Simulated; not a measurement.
# Ta2As2, PBE: a self-consistent calculation at fixed positions

Program: an electronic-structure code (development build), plane waves with its own PAW datasets. The cell is a known structure type with other elements put in, at an estimated volume. It was generated, and needn't be a real material.

## Input

Lengths are in Å, energies in eV and positions fractional. Keys for the starting density, mixing and convergence are left out.

```yaml
crystal:
  lattice:
    - [0.0, 3.428633, 0.0]
    - [3.428633, 0.0, 0.0]
    - [1.714317, 1.714317, -5.863684]
  atoms:
    - { symbol: Ta, position: [0.0, 0.0, 0.0] }
    - { symbol: Ta, position: [0.75, 0.25, 0.5] }
    - { symbol: As, position: [0.5, 0.5, 0.0] }
    - { symbol: As, position: [0.25, 0.75, 0.5] }
kpoints:
  mp_grid: { grid: [6, 6, 3], shift: [0.5, 0.5, 0.5] }
magnetization:
  spin_polarized: false
scf:
  occupations: { method: fermi_dirac, width: 0.0293 }
  lower_state_search: "off"
hamiltonian:
  pseudopotentials: { kind: paw }
  xc: pbe
basis:
  ecutwfc: 420
```

## Result

- Free energy: -29575.3000 eV per cell, -7393.8250 eV per atom (its zero depends on the PAW datasets)
- Energy extrapolated to zero smearing: -29575.2914 eV per cell
- Valence electrons: 56
- k-points at the start of the run: 33
- Spin: not polarised

Electrons near each atom are the smooth valence density's integral over a sphere (radii in Å: Ta 1.40, As 1.40). The spheres may overlap, only waves up to 11 Å⁻¹ are summed, and the values aren't ionic charges.

| Atom | Electrons |
|---|---|
| Ta 1 | 11.47 |
| Ta 2 | 11.47 |
| As 3 | 14.72 |
| As 4 | 14.72 |

Long-wave Fourier components of the smooth valence density, as its integral over the cell times exp(-iG·r), in electrons:

| h k l | d, Å | Re | Im |
|---|---|---|---|
| 0 1 0 | 3.291 | -3.36 | 3.36 |
| 1 0 0 | 3.291 | -3.36 | -3.36 |
| 0 1 1 | 3.291 | -3.37 | -3.37 |
| 1 0 1 | 3.291 | -3.37 | 3.37 |
| 0 0 2 | 2.932 | 32.6 | 0.00 |
| 0 1 2 | 2.578 | -3.68 | 3.68 |
| 0 1 -1 | 2.578 | -3.68 | -3.68 |
| 1 0 2 | 2.578 | -3.68 | -3.68 |
| 1 0 -1 | 2.578 | -3.68 | 3.68 |
| 1 1 0 | 2.240 | 24.4 | 0.00 |
| 1 1 2 | 2.240 | 24.4 | 0.00 |
| 1 -1 1 | 2.240 | 24.4 | 0.00 |
| 1 -1 -1 | 2.240 | 24.4 | 0.00 |
| 0 1 3 | 1.936 | -3.73 | -3.73 |

This state isn't known to be the ground state.
